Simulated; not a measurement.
# SbCa3, PBE: a self-consistent calculation at fixed positions

Program: an electronic-structure code (development build), plane waves with its own PAW datasets. The cell is a known structure type with other elements put in, then strained and with its atoms displaced. It was generated, and needn't be a real material.

## Input

Lengths are in Å, energies in eV and positions fractional. Keys for the starting density, mixing and convergence are left out.

```yaml
crystal:
  lattice:
    - [3.174718, 0.063341, 0.011546]
    - [0.101666, 5.342443, -0.050119]
    - [0.020014, -0.054126, 5.559829]
  atoms:
    - { symbol: Sb, position: [0.023373, 0.995233, 0.947038] }
    - { symbol: Ca, position: [0.480111, 0.004522, 0.504564] }
    - { symbol: Ca, position: [0.081403, 0.521755, 0.666303] }
    - { symbol: Ca, position: [0.45096, 0.496111, 0.174744] }
kpoints:
  mp_grid: { grid: [6, 4, 3], shift: [0.5, 0.5, 0.5] }
magnetization:
  spin_polarized: false
scf:
  occupations: { method: cold, width: 0.0289 }
  lower_state_search: "off"
hamiltonian:
  pseudopotentials: { kind: paw }
  xc: pbe
basis:
  ecutwfc: 420
```

## Result

- Free energy: -11934.0573 eV per cell, -2983.5143 eV per atom (its zero depends on the PAW datasets)
- Energy extrapolated to zero smearing: -11934.0567 eV per cell
- Valence electrons: 45
- k-points at the start of the run: 36
- Spin: not polarised

Electrons near each atom are the smooth valence density's integral over a sphere (radii in Å: Sb 1.40, Ca 1.40). The spheres may overlap, only waves up to 11 Å⁻¹ are summed, and the values aren't ionic charges.

| Atom | Electrons |
|---|---|
| Sb 1 | 13.29 |
| Ca 2 | 8.73 |
| Ca 3 | 8.76 |
| Ca 4 | 8.66 |

Long-wave Fourier components of the smooth valence density, as its integral over the cell times exp(-iG·r), in electrons:

| h k l | d, Å | Re | Im |
|---|---|---|---|
| 0 0 1 | 5.559 | 3.32 | 4.15 |
| 0 1 0 | 5.339 | 4.49 | 1.05 |
| 0 1 -1 | 3.888 | 4.76 | -4.03 |
| 0 1 1 | 3.814 | 2.61 | 3.89 |
| 1 0 0 | 3.173 | 3.05 | -6.66 |
| 0 0 2 | 2.780 | 6.12 | -3.95 |
| 1 1 0 | 2.776 | 3.88 | 3.34 |
| 1 0 1 | 2.765 | 9.65 | 10.8 |
| 1 0 -1 | 2.746 | 7.11 | -10.8 |
| 1 -1 0 | 2.682 | 3.08 | 1.01 |
| 0 2 0 | 2.669 | 22.9 | -0.92 |
| 1 1 -1 | 2.486 | 16.4 | 3.87 |
| 0 1 -2 | 2.485 | 15.2 | -12.4 |
| 1 1 1 | 2.480 | 14.7 | -5.94 |

This state isn't known to be the ground state.
